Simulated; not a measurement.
# Ga4Dy2, PBE +U: a self-consistent calculation at fixed positions

Program: an electronic-structure code (development build), plane waves with its own PAW datasets. The cell matches entry 1524506 of the Crystallography Open Database, at 0.992 times its volume per atom.

## Input

Lengths are in Å, energies in eV and positions fractional. Keys for the starting density, mixing and convergence are left out.

```yaml
crystal:
  lattice:
    - [4.18807785, 0.0, 0.0]
    - [-2.09403892, 3.62698114, 0.0]
    - [0.0, 0.0, 8.1108476]
  atoms:
    - { symbol: Ga, position: [0.3333, 0.6667, 0.25] }
    - { symbol: Ga, position: [0.3333, 0.6667, 0.75] }
    - { symbol: Ga, position: [0.6666, 0.3333, 0.25] }
    - { symbol: Ga, position: [0.6666, 0.3333, 0.75] }
    - { symbol: Dy, position: [0.0, 0.0, 0.0], spin: 5.0 }
    - { symbol: Dy, position: [0.0, 0.0, 0.5], spin: 5.0 }
kpoints:
  mp_grid: { grid: [5, 5, 3], shift: [0.0, 0.0, 0.5] }
magnetization:
  spin_polarized: true
scf:
  occupations: { method: fermi_dirac }
hamiltonian:
  pseudopotentials: { kind: paw }
  xc: pbe
  hubbard:
    projectors: all-electron-ortho-atomic
    sites: [{ species: Dy, l: f, u_eff: 2.9 }]
basis:
  ecutwfc: 420
```

## Result

- Free energy: -36345.5705 eV per cell, -6057.5951 eV per atom (its zero depends on the PAW datasets)
- Energy extrapolated to zero smearing: -36345.5031 eV per cell
- Valence electrons: 92
- k-points at the start of the run: 18
- Spin: collinear
- Total spin moment of the cell: about 9.8 μB

Electrons near each atom are the smooth valence density's integral over a sphere (radii in Å: Ga 1.40, Dy 1.40). The spheres may overlap, only waves up to 11 Å⁻¹ are summed, and the values aren't ionic charges. The spin moments are the program's own, from other spheres that don't overlap.

| Atom | Electrons | Spin moment, μB |
|---|---|---|
| Ga 1 | 12.34 | -0.01 |
| Ga 2 | 12.34 | -0.01 |
| Ga 3 | 12.34 | -0.01 |
| Ga 4 | 12.34 | -0.01 |
| Dy 5 | 17.81 | 4.88 |
| Dy 6 | 17.81 | 4.88 |

Long-wave Fourier components of the smooth valence density, as its integral over the cell times exp(-iG·r), in electrons:

| h k l | d, Å | Re | Im |
|---|---|---|---|
| 0 0 2 | 4.055 | -11.8 | 0.00 |
| 1 0 0 | 3.627 | 8.14 | -0.01 |
| 1 -1 0 | 3.627 | 8.14 | -0.01 |
| 0 1 0 | 3.627 | 8.16 | 0.00 |
| 1 0 2 | 2.704 | 40.2 | 0.01 |
| 1 0 -2 | 2.704 | 40.2 | 0.01 |
| 1 -1 2 | 2.704 | 40.2 | 0.01 |
| 1 -1 -2 | 2.704 | 40.2 | 0.01 |
| 0 1 2 | 2.704 | 40.2 | 0.00 |
| 0 1 -2 | 2.704 | 40.2 | 0.00 |
| 2 -1 0 | 2.094 | 46.6 | 0.02 |
| 1 1 0 | 2.094 | 46.6 | 0.01 |
| 1 -2 0 | 2.094 | 46.6 | 0.01 |
| 0 0 4 | 2.028 | 45.3 | 0.00 |

This state isn't known to be the ground state. An open f shell has many self-consistent states, and a run often ends in a higher one.
